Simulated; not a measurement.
# Al4W2, HSE06: a self-consistent calculation at fixed positions

Program: an electronic-structure code (development build), plane waves with its own PAW datasets. The cell is a known structure type with other elements put in, at an estimated volume. It was generated, and needn't be a real material.

## Input

Lengths are in Å, energies in eV and positions fractional. Keys for the starting density, mixing and convergence are left out.

```yaml
crystal:
  lattice:
    - [3.02235422, 0.0, 0.0]
    - [1.51117761, -5.32863225, 0.0]
    - [0.0, 0.0, -4.7492092]
  atoms:
    - { symbol: Al, position: [0.4299, 0.1402, 0.8833] }
    - { symbol: Al, position: [0.5701, 0.8598, 0.3833] }
    - { symbol: Al, position: [0.298, 0.404, 0.1997] }
    - { symbol: Al, position: [0.702, 0.596, 0.6997] }
    - { symbol: W, position: [0.09314, 0.81372, 0.0], spin: 1.0 }
    - { symbol: W, position: [0.90686, 0.18628, 0.5], spin: 1.0 }
kpoints:
  mp_grid: { grid: [6, 4, 4], shift: [0, 0, 0] }
magnetization:
  spin_polarized: true
scf:
  occupations: { method: fermi_dirac }
hamiltonian:
  pseudopotentials: { kind: paw }
  xc: hse06
basis:
  ecutwfc: 420
```

## Result

- Free energy: -22911.8728 eV per cell, -3818.6455 eV per atom (its zero depends on the PAW datasets)
- Energy extrapolated to zero smearing: -22911.8195 eV per cell
- Valence electrons: 40
- k-points at the start of the run: 42
- Spin: collinear
- Total spin moment of the cell: about 0.7 μB

Electrons near each atom are the smooth valence density's integral over a sphere (radii in Å: Al 1.40, W 1.40). The spheres may overlap, only waves up to 11 Å⁻¹ are summed, and the values aren't ionic charges. The spin moments are the program's own, from other spheres that don't overlap.

| Atom | Electrons | Spin moment, μB |
|---|---|---|
| Al 1 | 3.39 | 0.01 |
| Al 2 | 3.39 | 0.01 |
| Al 3 | 3.08 | 0.01 |
| Al 4 | 3.08 | 0.01 |
| W 5 | 13.29 | 0.18 |
| W 6 | 13.29 | 0.18 |

Long-wave Fourier components of the smooth valence density, as its integral over the cell times exp(-iG·r), in electrons:

| h k l | d, Å | Re | Im |
|---|---|---|---|
| 0 1 0 | 5.329 | 8.16 | 0.00 |
| 0 1 1 | 3.545 | -0.01 | 14.9 |
| 0 1 -1 | 3.545 | 0.01 | 14.9 |
| 1 0 0 | 2.908 | 10.7 | 0.00 |
| 1 1 0 | 2.908 | 10.7 | 0.00 |
| 0 2 0 | 2.664 | -8.75 | 0.00 |
| 1 0 1 | 2.480 | -0.17 | -6.48 |
| 1 0 -1 | 2.480 | 0.17 | -6.48 |
| 1 1 1 | 2.480 | 0.17 | 6.48 |
| 1 1 -1 | 2.480 | -0.17 | 6.48 |
| 0 0 2 | 2.375 | 10.6 | 0.11 |
| 0 2 1 | 2.324 | 0.19 | 7.34 |
| 0 2 -1 | 2.324 | -0.19 | 7.34 |
| 1 2 0 | 2.302 | -1.90 | 0.00 |

This state isn't known to be the ground state.
